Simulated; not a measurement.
# Ho6P6, PBE: a self-consistent calculation at fixed positions

Program: an electronic-structure code (development build), plane waves with its own PAW datasets. The cell is a slab in vacuum. It was generated, and needn't be a real material.

## Input

Lengths are in Å, energies in eV and positions fractional. Keys for the starting density, mixing and convergence are left out.

```yaml
crystal:
  lattice:
    - [3.828771, 0.0, 0.0]
    - [0.076745, 3.82998, 0.0]
    - [0.0, 0.0, 27.2113]
  atoms:
    - { symbol: Ho, position: [0.263683, 0.744868, 0.051414] }
    - { symbol: Ho, position: [0.81192, 0.249781, 0.152339] }
    - { symbol: Ho, position: [0.356156, 0.740786, 0.253274] }
    - { symbol: Ho, position: [0.903892, 0.231069, 0.354191] }
    - { symbol: Ho, position: [0.428309, 0.718503, 0.457194] }
    - { symbol: Ho, position: [0.978864, 0.22441, 0.558797] }
    - { symbol: P, position: [0.766585, 0.243352, 0.051244] }
    - { symbol: P, position: [0.319622, 0.743838, 0.152392] }
    - { symbol: P, position: [0.862388, 0.24579, 0.254015] }
    - { symbol: P, position: [0.380463, 0.742207, 0.355362] }
    - { symbol: P, position: [0.933468, 0.241724, 0.456521] }
    - { symbol: P, position: [0.472709, 0.718934, 0.556919] }
kpoints:
  mp_grid: { grid: [5, 5, 1], shift: [0.5, 0.5, 0.0] }
magnetization:
  spin_polarized: false
scf:
  occupations: { method: fermi_dirac }
  lower_state_search: "off"
hamiltonian:
  pseudopotentials: { kind: paw }
  xc: pbe
basis:
  ecutwfc: 420
```

## Result

- Free energy: -72450.1325 eV per cell, -6037.5110 eV per atom (its zero depends on the PAW datasets)
- Energy extrapolated to zero smearing: -72448.2284 eV per cell
- Valence electrons: 156
- k-points at the start of the run: 13
- Spin: not polarised

Electrons near each atom are the smooth valence density's integral over a sphere (radii in Å: Ho 1.40, P 1.39). The spheres may overlap, only waves up to 11 Å⁻¹ are summed, and the values aren't ionic charges.

| Atom | Electrons |
|---|---|
| Ho 1 | 19.04 |
| Ho 2 | 19.09 |
| Ho 3 | 19.09 |
| Ho 4 | 19.09 |
| Ho 5 | 19.10 |
| Ho 6 | 19.04 |
| P 7 | 4.64 |
| P 8 | 4.72 |
| P 9 | 4.72 |
| P 10 | 4.70 |
| P 11 | 4.70 |
| P 12 | 4.65 |

Long-wave Fourier components of the smooth valence density, as its integral over the cell times exp(-iG·r), in electrons:

| h k l | d, Å | Re | Im |
|---|---|---|---|
| 0 0 1 | 27.211 | -25.9 | -73.1 |
| 0 0 2 | 13.606 | 20.4 | -17.4 |
| 0 0 3 | 9.070 | -13.5 | -7.61 |
| 0 0 4 | 6.803 | 4.73 | -23.6 |
| 0 0 5 | 5.442 | 2.11 | -0.33 |
| 0 0 6 | 4.535 | -8.77 | -16.5 |
| 0 0 7 | 3.887 | 10.9 | -13.4 |
| 0 1 0 | 3.830 | -0.59 | -0.08 |
| 1 0 0 | 3.828 | 7.78 | -8.04 |
| 0 1 1 | 3.793 | 3.70 | 12.9 |
| 0 1 -1 | 3.793 | -4.53 | 10.6 |
| 1 0 1 | 3.791 | -6.34 | -1.85 |
| 1 0 -1 | 3.791 | -4.33 | -8.42 |
| 0 1 2 | 3.687 | -8.29 | 5.49 |

This state isn't known to be the ground state.
